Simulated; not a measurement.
# Bi2EuHgO4, PBE +U: a self-consistent calculation at fixed positions

Program: an electronic-structure code (development build), plane waves with its own PAW datasets. The cell is a known structure type with other elements put in, at an estimated volume. It was generated, and needn't be a real material.

## Input

Lengths are in Å, energies in eV and positions fractional. Keys for the starting density, mixing and convergence are left out.

```yaml
crystal:
  lattice:
    - [3.78262233, 0.0, 0.0]
    - [0.0, 3.78262233, 0.0]
    - [0.0, 0.0, 9.21774217]
  atoms:
    - { symbol: Bi, position: [0.5, 0.5, 0.7392] }
    - { symbol: Bi, position: [0.5, 0.5, 0.2608] }
    - { symbol: Eu, position: [0.0, 0.0, 0.0] }
    - { symbol: Hg, position: [0.0, 0.0, 0.5] }
    - { symbol: O, position: [0.5, 0.0, 0.854] }
    - { symbol: O, position: [0.0, 0.5, 0.854] }
    - { symbol: O, position: [0.5, 0.0, 0.146] }
    - { symbol: O, position: [0.0, 0.5, 0.146] }
kpoints:
  mp_grid: { grid: [5, 5, 2], shift: [0.0, 0.0, 0.5] }
magnetization:
  spin_polarized: true
scf:
  occupations: { method: cold, width: 0.0145 }
hamiltonian:
  pseudopotentials: { kind: paw }
  xc: pbe
  hubbard:
    projectors: all-electron-ortho-atomic
    sites: [{ species: Eu, l: f, u_eff: 2.68 }]
basis:
  ecutwfc: 420
```

## Result

- Free energy: -49643.3289 eV per cell, -6205.4161 eV per atom (its zero depends on the PAW datasets)
- Energy extrapolated to zero smearing: -49643.3289 eV per cell
- Valence electrons: 91
- k-points at the start of the run: 6
- Spin: collinear
- Total spin moment of the cell: about 6.6 μB

Electrons near each atom are the smooth valence density's integral over a sphere (radii in Å: Bi 1.40, Eu 1.40, Hg 1.40, O 0.95). The spheres may overlap, only waves up to 11 Å⁻¹ are summed, and the values aren't ionic charges. The spin moments are the program's own, from other spheres that don't overlap.

| Atom | Electrons | Spin moment, μB |
|---|---|---|
| Bi 1 | 12.91 | 0.01 |
| Bi 2 | 12.91 | 0.01 |
| Eu 3 | 15.06 | 6.09 |
| Hg 4 | 18.54 | 0.06 |
| O 5 | 5.76 | -0.01 |
| O 6 | 5.76 | -0.01 |
| O 7 | 5.76 | -0.01 |
| O 8 | 5.76 | -0.01 |

Eigenvalues of the Hubbard occupation matrices (spin up; spin down):

- Eu 3 4f: 0.34 1.00 1.00 1.00 1.00 1.00 1.00; 0.00 0.01 0.01 0.01 0.01 0.01 0.03

Long-wave Fourier components of the smooth valence density, as its integral over the cell times exp(-iG·r), in electrons:

| h k l | d, Å | Re | Im |
|---|---|---|---|
| 0 0 1 | 9.218 | 9.21 | 0.00 |
| 0 0 2 | 4.609 | 1.77 | 0.00 |
| 0 1 0 | 3.783 | 7.08 | 0.00 |
| 1 0 0 | 3.783 | 7.08 | 0.00 |
| 0 1 1 | 3.499 | -1.63 | 0.00 |
| 0 1 -1 | 3.499 | -1.63 | 0.00 |
| 1 0 1 | 3.499 | -1.63 | 0.00 |
| 1 0 -1 | 3.499 | -1.63 | 0.00 |
| 0 0 3 | 3.073 | -16.5 | 0.00 |
| 0 1 2 | 2.924 | 36.9 | 0.00 |
| 0 1 -2 | 2.924 | 36.9 | 0.00 |
| 1 0 2 | 2.924 | 36.9 | 0.00 |
| 1 0 -2 | 2.924 | 36.9 | 0.00 |
| 1 1 0 | 2.675 | 17.0 | 0.00 |

This state isn't known to be the ground state.
